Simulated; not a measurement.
# La2Br3, a composed functional: a self-consistent calculation at fixed positions

Program: an electronic-structure code (development build), plane waves with its own PAW datasets. The cell is a known structure type with other elements put in, at an estimated volume, with no exact symmetry. It was generated, and needn't be a real material.

## Input

Lengths are in Å, energies in eV and positions fractional. Keys for the starting density, mixing and convergence are left out.

```yaml
crystal:
  lattice:
    - [4.97317035, 0.00306168, -0.00474138]
    - [-2.48393352, 4.29477238, -0.00264099]
    - [-0.00738441, -0.00901229, 7.75284593]
  atoms:
    - { symbol: La, position: [0.337974, 0.65214, 0.250896] }
    - { symbol: La, position: [0.684533, 0.33415, 0.751175] }
    - { symbol: Br, position: [0.249029, 0.257023, 0.997444] }
    - { symbol: Br, position: [0.738492, 0.98728, 0.003128] }
    - { symbol: Br, position: [0.985507, 0.741046, 0.999814] }
kpoints:
  mp_grid: { grid: [4, 4, 3], shift: [0.0, 0.0, 0.0] }
magnetization:
  spin_polarized: false
scf:
  occupations: { method: fermi_dirac }
  lower_state_search: "off"
hamiltonian:
  pseudopotentials: { kind: paw }
  xc: { exchange: { b88: 0.11, slater: 0.89 }, correlation: pbe }
basis:
  ecutwfc: 420
```

## Result

- Free energy: -20084.7496 eV per cell, -4016.9499 eV per atom (its zero depends on the PAW datasets)
- Energy extrapolated to zero smearing: -20084.6589 eV per cell
- Valence electrons: 43
- k-points at the start of the run: 26
- Spin: not polarised

Electrons near each atom are the smooth valence density's integral over a sphere (radii in Å: La 1.40, Br 1.40). The spheres may overlap, only waves up to 11 Å⁻¹ are summed, and the values aren't ionic charges.

| Atom | Electrons |
|---|---|
| La 1 | 8.31 |
| La 2 | 8.31 |
| Br 3 | 6.83 |
| Br 4 | 6.95 |
| Br 5 | 6.91 |

Long-wave Fourier components of the smooth valence density, as its integral over the cell times exp(-iG·r), in electrons:

| h k l | d, Å | Re | Im |
|---|---|---|---|
| 0 0 1 | 7.753 | 18.3 | -0.02 |
| 1 0 0 | 4.306 | -1.76 | 0.81 |
| 1 -1 0 | 4.302 | -1.61 | 0.94 |
| 0 1 0 | 4.296 | -2.90 | 0.06 |
| 0 0 2 | 3.876 | 0.91 | 0.13 |
| 1 0 -1 | 3.769 | 13.0 | -0.30 |
| 1 -1 -1 | 3.762 | -5.77 | 1.18 |
| 0 1 -1 | 3.762 | -6.03 | -0.08 |
| 1 -1 1 | 3.761 | 13.4 | -0.87 |
| 1 0 1 | 3.760 | -6.19 | 1.12 |
| 0 1 1 | 3.754 | 12.5 | 0.54 |
| 1 0 -2 | 2.885 | 5.88 | -0.04 |
| 0 1 -2 | 2.881 | 6.00 | 0.53 |
| 1 -1 -2 | 2.880 | 5.98 | -0.30 |

This state isn't known to be the ground state.
